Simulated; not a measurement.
# Dy4In2Te4, a composed functional: a self-consistent calculation at fixed positions

Program: an electronic-structure code (development build), plane waves with its own PAW datasets. The cell is a slab in vacuum. It was generated, and needn't be a real material.

## Input

Lengths are in Å, energies in eV and positions fractional. Keys for the starting density, mixing and convergence are left out.

```yaml
crystal:
  lattice:
    - [7.99478, 0.0, 0.0]
    - [-0.246408, 4.385711, 0.0]
    - [0.0, 0.0, 16.50463]
  atoms:
    - { symbol: Dy, position: [0.670513, 0.479717, 0.113251] }
    - { symbol: Dy, position: [0.188899, 0.501497, 0.184416] }
    - { symbol: Dy, position: [0.318999, 0.472966, 0.415881] }
    - { symbol: Dy, position: [0.818403, 0.520211, 0.354689] }
    - { symbol: In, position: [0.007362, 0.984913, 0.030923] }
    - { symbol: In, position: [0.490506, 0.966405, 0.272956] }
    - { symbol: Te, position: [0.865678, 0.99264, 0.205711] }
    - { symbol: Te, position: [0.373208, 0.974213, 0.080128] }
    - { symbol: Te, position: [0.137791, 0.975383, 0.332686] }
    - { symbol: Te, position: [0.605729, 0.992102, 0.451007] }
kpoints:
  mp_grid: { grid: [3, 4, 1], shift: [0.0, 0.0, 0.0] }
magnetization:
  spin_polarized: false
scf:
  occupations: { method: fermi_dirac }
  lower_state_search: "off"
hamiltonian:
  pseudopotentials: { kind: paw }
  xc: { exchange: { pbe: 0.44, rpbe: 0.56 }, correlation: lda }
basis:
  ecutwfc: 420
```

## Result

- Free energy: -82241.4386 eV per cell, -8224.1439 eV per atom (its zero depends on the PAW datasets)
- Energy extrapolated to zero smearing: -82240.3824 eV per cell
- Valence electrons: 170
- k-points at the start of the run: 7
- Spin: not polarised

Electrons near each atom are the smooth valence density's integral over a sphere (radii in Å: Dy 1.40, In 1.40, Te 1.40). The spheres may overlap, only waves up to 11 Å⁻¹ are summed, and the values aren't ionic charges.

| Atom | Electrons |
|---|---|
| Dy 1 | 17.89 |
| Dy 2 | 17.91 |
| Dy 3 | 17.95 |
| Dy 4 | 17.89 |
| In 5 | 11.37 |
| In 6 | 11.50 |
| Te 7 | 14.33 |
| Te 8 | 14.25 |
| Te 9 | 14.37 |
| Te 10 | 14.24 |

Long-wave Fourier components of the smooth valence density, as its integral over the cell times exp(-iG·r), in electrons:

| h k l | d, Å | Re | Im |
|---|---|---|---|
| 0 0 1 | 16.505 | -0.22 | -112 |
| 0 0 2 | 8.252 | -5.99 | 2.04 |
| 1 0 0 | 7.982 | -4.72 | -3.70 |
| 1 0 1 | 7.186 | 8.70 | -2.70 |
| 1 0 -1 | 7.186 | 13.8 | 2.05 |
| 1 0 2 | 5.737 | -13.3 | 1.40 |
| 1 0 -2 | 5.737 | -19.4 | -1.52 |
| 0 0 3 | 5.502 | 0.59 | -43.4 |
| 1 0 3 | 4.530 | 15.1 | 17.1 |
| 1 0 -3 | 4.530 | 16.9 | -22.9 |
| 0 1 0 | 4.386 | 6.14 | 5.58 |
| 0 1 1 | 4.239 | 13.5 | 2.07 |
| 0 1 -1 | 4.239 | 4.37 | -0.91 |
| 0 0 4 | 4.126 | -24.1 | 5.36 |

This state isn't known to be the ground state.
